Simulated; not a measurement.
# Ge2Cd2Ba, r2SCAN: a self-consistent calculation at fixed positions

Program: an electronic-structure code (development build), plane waves with its own PAW datasets. The cell is strained, with displaced atoms. It was generated, and needn't be a real material.

## Input

Lengths are in Å, energies in eV and positions fractional. Keys for the starting density, mixing and convergence are left out.

```yaml
crystal:
  lattice:
    - [0.014672, 4.927171, 0.033664]
    - [4.803671, 0.014672, -0.014472]
    - [2.426867, 2.429759, -5.745401]
  atoms:
    - { symbol: Ge, position: [0.383185, 0.381363, 0.2237] }
    - { symbol: Ge, position: [0.565994, 0.585256, 0.790369] }
    - { symbol: Cd, position: [0.758515, 0.228758, 0.515619] }
    - { symbol: Cd, position: [0.234419, 0.741475, 0.500803] }
    - { symbol: Ba, position: [0.968454, 0.996183, 0.024962] }
kpoints:
  mp_grid: { grid: [4, 4, 3], shift: [0.5, 0.0, 0.5] }
magnetization:
  spin_polarized: false
scf:
  occupations: { method: fermi_dirac }
  lower_state_search: "off"
hamiltonian:
  pseudopotentials: { kind: paw }
  xc: r2scan
basis:
  ecutwfc: 500
```

## Result

- Free energy: -31108.5543 eV per cell, -6221.7109 eV per atom (its zero depends on the PAW datasets)
- Energy extrapolated to zero smearing: -31108.5342 eV per cell
- Valence electrons: 78
- k-points at the start of the run: 24
- Spin: not polarised

Electrons near each atom are the smooth valence density's integral over a sphere (radii in Å: Ge 1.40, Cd 1.40, Ba 1.40). The spheres may overlap, only waves up to 11 Å⁻¹ are summed, and the values aren't ionic charges.

| Atom | Electrons |
|---|---|
| Ge 1 | 12.88 |
| Ge 2 | 12.88 |
| Cd 3 | 18.68 |
| Cd 4 | 18.68 |
| Ba 5 | 7.35 |

Long-wave Fourier components of the smooth valence density, as its integral over the cell times exp(-iG·r), in electrons:

| h k l | d, Å | Re | Im |
|---|---|---|---|
| 0 0 1 | 5.755 | -23.1 | 0.48 |
| 1 0 0 | 4.552 | -11.2 | -1.91 |
| 1 0 1 | 4.506 | -14.6 | -1.54 |
| 0 1 1 | 4.443 | -11.5 | -1.82 |
| 0 1 0 | 4.423 | -11.5 | -1.69 |
| 1 1 1 | 3.450 | -4.87 | 2.90 |
| 1 -1 0 | 3.429 | -4.19 | 3.93 |
| 1 0 -1 | 3.048 | 9.37 | 2.58 |
| 0 1 2 | 3.007 | 11.4 | -0.80 |
| 1 0 2 | 3.006 | 18.5 | 0.00 |
| 0 1 -1 | 2.989 | 9.09 | 1.48 |
| 1 1 0 | 2.966 | 36.2 | 5.57 |
| 1 -1 -1 | 2.964 | 35.0 | 1.06 |
| 1 1 2 | 2.952 | 30.8 | 0.24 |

This state isn't known to be the ground state.
